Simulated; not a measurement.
# B8Ir6Sc2, r2SCAN: a self-consistent calculation at fixed positions

Program: an electronic-structure code (development build), plane waves with its own PAW datasets. The cell is a known structure type with other elements put in, at an estimated volume. It was generated, and needn't be a real material.

## Input

Lengths are in Å, energies in eV and positions fractional. Keys for the starting density, mixing and convergence are left out.

```yaml
crystal:
  lattice:
    - [2.985301, 0.0, 0.0]
    - [1.492651, -5.968477, 0.0]
    - [0.0, 0.0, -9.935489]
  atoms:
    - { symbol: B, position: [0.646, 0.708, 0.75] }
    - { symbol: B, position: [0.354, 0.292, 0.25] }
    - { symbol: Ir, position: [0.2014, 0.5972, 0.3918] }
    - { symbol: Ir, position: [0.7986, 0.4028, 0.8918] }
    - { symbol: Ir, position: [0.7986, 0.4028, 0.6082] }
    - { symbol: Ir, position: [0.2014, 0.5972, 0.1082] }
    - { symbol: B, position: [0.368, 0.264, 0.75] }
    - { symbol: B, position: [0.632, 0.736, 0.25] }
    - { symbol: Sc, position: [0.5, 0.0, 0.0] }
    - { symbol: Sc, position: [0.5, 0.0, 0.5] }
    - { symbol: B, position: [0.153, 0.694, 0.892] }
    - { symbol: B, position: [0.847, 0.306, 0.392] }
    - { symbol: B, position: [0.847, 0.306, 0.108] }
    - { symbol: B, position: [0.153, 0.694, 0.608] }
    - { symbol: Ir, position: [0.0106, 0.9788, 0.75] }
    - { symbol: Ir, position: [0.9894, 0.0212, 0.25] }
kpoints:
  mp_grid: { grid: [6, 3, 2], shift: [0.5, 0.0, 0.0] }
magnetization:
  spin_polarized: false
scf:
  occupations: { method: fermi_dirac }
  lower_state_search: "off"
hamiltonian:
  pseudopotentials: { kind: paw }
  xc: r2scan
basis:
  ecutwfc: 500
```

## Result

- Free energy: -77232.6566 eV per cell, -4827.0410 eV per atom (its zero depends on the PAW datasets)
- Energy extrapolated to zero smearing: -77232.5163 eV per cell
- Valence electrons: 148
- k-points at the start of the run: 18
- Spin: not polarised

Electrons near each atom are the smooth valence density's integral over a sphere (radii in Å: B 1.15, Ir 1.40, Sc 1.40). The spheres may overlap, only waves up to 11 Å⁻¹ are summed, and the values aren't ionic charges.

| Atom | Electrons |
|---|---|
| B 1 | 3.09 |
| B 2 | 3.09 |
| Ir 3 | 16.37 |
| Ir 4 | 16.37 |
| Ir 5 | 16.37 |
| Ir 6 | 16.37 |
| B 7 | 3.13 |
| B 8 | 3.13 |
| Sc 9 | 9.70 |
| Sc 10 | 9.70 |
| B 11 | 3.01 |
| B 12 | 3.01 |
| B 13 | 3.01 |
| B 14 | 3.01 |
| Ir 15 | 16.50 |
| Ir 16 | 16.50 |

Long-wave Fourier components of the smooth valence density, as its integral over the cell times exp(-iG·r), in electrons:

| h k l | d, Å | Re | Im |
|---|---|---|---|
| 0 1 0 | 5.968 | -5.47 | 0.00 |
| 0 1 1 | 5.116 | 11.3 | 0.00 |
| 0 1 -1 | 5.116 | -11.3 | 0.00 |
| 0 0 2 | 4.968 | -5.66 | 0.00 |
| 0 1 2 | 3.818 | -16.4 | 0.00 |
| 0 1 -2 | 3.818 | -16.4 | 0.00 |
| 0 2 0 | 2.984 | 36.3 | 0.00 |
| 1 0 0 | 2.896 | 18.3 | 0.00 |
| 1 1 0 | 2.896 | 18.3 | 0.00 |
| 0 1 3 | 2.896 | 18.0 | 0.00 |
| 0 1 -3 | 2.896 | -18.0 | 0.00 |
| 0 2 1 | 2.858 | -24.7 | 0.00 |
| 0 2 -1 | 2.858 | 24.7 | 0.00 |
| 1 0 1 | 2.780 | -18.5 | 0.00 |

This state isn't known to be the ground state.
